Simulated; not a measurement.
# Os6Ge2N2, r2SCAN: a self-consistent calculation at fixed positions

Program: an electronic-structure code (development build), plane waves with its own PAW datasets. The cell is a known structure type with other elements put in, then strained and with its atoms displaced. It was generated, and needn't be a real material.

## Input

Lengths are in Å, energies in eV and positions fractional. Keys for the starting density, mixing and convergence are left out.

```yaml
crystal:
  lattice:
    - [5.398618, 0.038083, -0.058242]
    - [0.038083, 5.34364, -0.0419]
    - [-0.043473, -0.031275, 4.045321]
  atoms:
    - { symbol: Os, position: [0.155767, 0.679397, 0.071308] }
    - { symbol: Os, position: [0.670509, 0.777576, 0.917356] }
    - { symbol: Os, position: [0.76773, 0.297364, 0.056073] }
    - { symbol: Os, position: [0.224814, 0.195741, 0.943309] }
    - { symbol: Ge, position: [0.046771, 0.475585, 0.56561] }
    - { symbol: Ge, position: [0.489105, 0.995388, 0.498397] }
    - { symbol: Os, position: [0.000503, 0.956262, 0.48466] }
    - { symbol: Os, position: [0.504142, 0.495363, 0.462427] }
    - { symbol: "N", position: [0.991761, 0.982268, 0.987572] }
    - { symbol: "N", position: [0.522521, 0.485122, 0.990248] }
kpoints:
  mp_grid: { grid: [4, 4, 5], shift: [0.0, 0.5, 0.5] }
magnetization:
  spin_polarized: false
scf:
  occupations: { method: methfessel_paxton, width: 0.0193 }
  lower_state_search: "off"
hamiltonian:
  pseudopotentials: { kind: paw }
  xc: r2scan
basis:
  ecutwfc: 500
```

## Result

- Free energy: -77746.9039 eV per cell, -7774.6904 eV per atom (its zero depends on the PAW datasets)
- Energy extrapolated to zero smearing: -77746.9039 eV per cell
- Valence electrons: 134
- k-points at the start of the run: 40
- Spin: not polarised

Electrons near each atom are the smooth valence density's integral over a sphere (radii in Å: Os 1.40, Ge 1.40, N 1.02). The spheres may overlap, only waves up to 11 Å⁻¹ are summed, and the values aren't ionic charges.

| Atom | Electrons |
|---|---|
| Os 1 | 15.87 |
| Os 2 | 15.88 |
| Os 3 | 16.13 |
| Os 4 | 16.04 |
| Ge 5 | 13.94 |
| Ge 6 | 13.58 |
| Os 7 | 15.63 |
| Os 8 | 15.70 |
| N 9 | 5.87 |
| N 10 | 5.98 |

Long-wave Fourier components of the smooth valence density, as its integral over the cell times exp(-iG·r), in electrons:

| h k l | d, Å | Re | Im |
|---|---|---|---|
| 1 0 0 | 5.397 | 4.19 | -2.54 |
| 0 1 0 | 5.343 | -3.24 | 1.64 |
| 0 0 1 | 4.044 | 5.65 | 1.84 |
| 1 1 0 | 3.824 | 3.24 | 0.10 |
| 1 -1 0 | 3.771 | 6.13 | 0.70 |
| 1 0 -1 | 3.270 | 4.25 | 3.28 |
| 0 1 -1 | 3.249 | -2.65 | -4.56 |
| 1 0 1 | 3.204 | 4.48 | 4.80 |
| 0 1 1 | 3.201 | -2.93 | -0.07 |
| 1 1 -1 | 2.815 | 0.03 | 12.2 |
| 1 -1 -1 | 2.764 | 9.79 | -7.98 |
| 1 -1 1 | 2.752 | -0.17 | 6.05 |
| 1 1 1 | 2.743 | 9.05 | -21.9 |
| 2 0 0 | 2.699 | 15.4 | -20.2 |

This state isn't known to be the ground state.
